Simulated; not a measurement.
# SrAl2Cu4, RPBE: a self-consistent calculation at fixed positions

Program: an electronic-structure code (development build), plane waves with its own PAW datasets. The cell is a known structure type with other elements put in, then strained and with its atoms displaced. It was generated, and needn't be a real material.

## Input

Lengths are in Å, energies in eV and positions fractional. Keys for the starting density, mixing and convergence are left out.

```yaml
crystal:
  lattice:
    - [2.021569, 3.536055, 0.015951]
    - [-1.934511, 3.485792, 0.00377]
    - [-0.006364, -2.319439, 7.408037]
  atoms:
    - { symbol: Sr, position: [0.99854, 0.972706, 0.997803] }
    - { symbol: Al, position: [0.258815, 0.265831, 0.745656] }
    - { symbol: Al, position: [0.747896, 0.777476, 0.260496] }
    - { symbol: Cu, position: [0.134966, 0.135767, 0.426791] }
    - { symbol: Cu, position: [0.870803, 0.857664, 0.576836] }
    - { symbol: Cu, position: [0.442472, 0.441808, 0.308558] }
    - { symbol: Cu, position: [0.538087, 0.581621, 0.671992] }
kpoints:
  mp_grid: { grid: [5, 5, 3], shift: [0.5, 0.5, 0.5] }
magnetization:
  spin_polarized: false
scf:
  occupations: { method: fermi_dirac }
  lower_state_search: "off"
hamiltonian:
  pseudopotentials: { kind: paw }
  xc: rpbe
basis:
  ecutwfc: 420
```

## Result

- Free energy: -31152.4152 eV per cell, -4450.3450 eV per atom (its zero depends on the PAW datasets)
- Energy extrapolated to zero smearing: -31152.3679 eV per cell
- Valence electrons: 92
- k-points at the start of the run: 38
- Spin: not polarised

Electrons near each atom are the smooth valence density's integral over a sphere (radii in Å: Sr 1.40, Al 1.40, Cu 1.40). The spheres may overlap, only waves up to 11 Å⁻¹ are summed, and the values aren't ionic charges.

| Atom | Electrons |
|---|---|
| Sr 1 | 8.24 |
| Al 2 | 2.53 |
| Al 3 | 2.59 |
| Cu 4 | 18.93 |
| Cu 5 | 18.97 |
| Cu 6 | 18.97 |
| Cu 7 | 18.94 |

Long-wave Fourier components of the smooth valence density, as its integral over the cell times exp(-iG·r), in electrons:

| h k l | d, Å | Re | Im |
|---|---|---|---|
| 0 0 1 | 7.414 | -38.8 | -0.43 |
| 0 0 2 | 3.707 | 1.69 | -2.71 |
| 1 1 -1 | 3.464 | -5.38 | 3.23 |
| 1 0 0 | 3.446 | -3.27 | -2.14 |
| 0 1 0 | 3.369 | -2.69 | 3.33 |
| 1 1 0 | 3.353 | 22.1 | 0.92 |
| 1 0 -1 | 3.317 | 15.8 | 0.03 |
| 0 1 -1 | 3.262 | 19.7 | -2.34 |
| 1 0 1 | 2.963 | -17.9 | 1.30 |
| 1 1 -2 | 2.961 | -19.3 | -0.18 |
| 0 1 1 | 2.903 | -21.5 | 0.39 |
| 1 1 1 | 2.763 | 3.43 | 1.29 |
| 1 0 -2 | 2.732 | 9.83 | -0.79 |
| 0 1 -2 | 2.709 | 4.72 | -1.20 |

This state isn't known to be the ground state.
